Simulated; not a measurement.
# SrAu2Ge2, PBE: a self-consistent calculation at fixed positions

Program: an electronic-structure code (development build), plane waves with its own PAW datasets. The cell is a known structure type with other elements put in, at an estimated volume. It was generated, and needn't be a real material.

## Input

Lengths are in Å, energies in eV and positions fractional. Keys for the starting density, mixing and convergence are left out.

```yaml
crystal:
  lattice:
    - [0.0, 4.507672, 0.0]
    - [4.507672, 0.0, 0.0]
    - [2.253836, 2.253836, -5.204682]
  atoms:
    - { symbol: Sr, position: [0.0, 0.0, 0.0] }
    - { symbol: Au, position: [0.75, 0.25, 0.5] }
    - { symbol: Au, position: [0.25, 0.75, 0.5] }
    - { symbol: Ge, position: [0.379, 0.379, 0.242] }
    - { symbol: Ge, position: [0.621, 0.621, 0.758] }
kpoints:
  mp_grid: { grid: [4, 4, 4], shift: [0.0, 0.0, 0.5] }
magnetization:
  spin_polarized: false
scf:
  occupations: { method: fermi_dirac }
  lower_state_search: "off"
hamiltonian:
  pseudopotentials: { kind: paw }
  xc: pbe
basis:
  ecutwfc: 420
```

## Result

- Free energy: -38435.2281 eV per cell, -7687.0456 eV per atom (its zero depends on the PAW datasets)
- Energy extrapolated to zero smearing: -38435.1934 eV per cell
- Valence electrons: 76
- k-points at the start of the run: 11
- Spin: not polarised

Electrons near each atom are the smooth valence density's integral over a sphere (radii in Å: Sr 1.40, Au 1.40, Ge 1.40). The spheres may overlap, only waves up to 11 Å⁻¹ are summed, and the values aren't ionic charges.

| Atom | Electrons |
|---|---|
| Sr 1 | 7.99 |
| Au 2 | 17.95 |
| Au 3 | 17.95 |
| Ge 4 | 13.08 |
| Ge 5 | 13.08 |

Long-wave Fourier components of the smooth valence density, as its integral over the cell times exp(-iG·r), in electrons:

| h k l | d, Å | Re | Im |
|---|---|---|---|
| 0 0 1 | 5.205 | -23.5 | 0.00 |
| 0 1 0 | 4.136 | -10.0 | 0.00 |
| 0 1 1 | 4.136 | -10.0 | 0.00 |
| 1 0 0 | 4.136 | -10.0 | 0.00 |
| 1 0 1 | 4.136 | -10.0 | 0.00 |
| 1 1 1 | 3.187 | 0.23 | 0.00 |
| 1 -1 0 | 3.187 | 0.23 | 0.00 |
| 0 1 2 | 2.749 | 16.0 | 0.00 |
| 0 1 -1 | 2.749 | 16.0 | 0.00 |
| 1 0 2 | 2.749 | 16.0 | 0.00 |
| 1 0 -1 | 2.749 | 16.0 | 0.00 |
| 1 1 0 | 2.718 | 26.3 | 0.00 |
| 1 1 2 | 2.718 | 26.3 | 0.00 |
| 1 -1 1 | 2.718 | 26.3 | 0.00 |

This state isn't known to be the ground state.
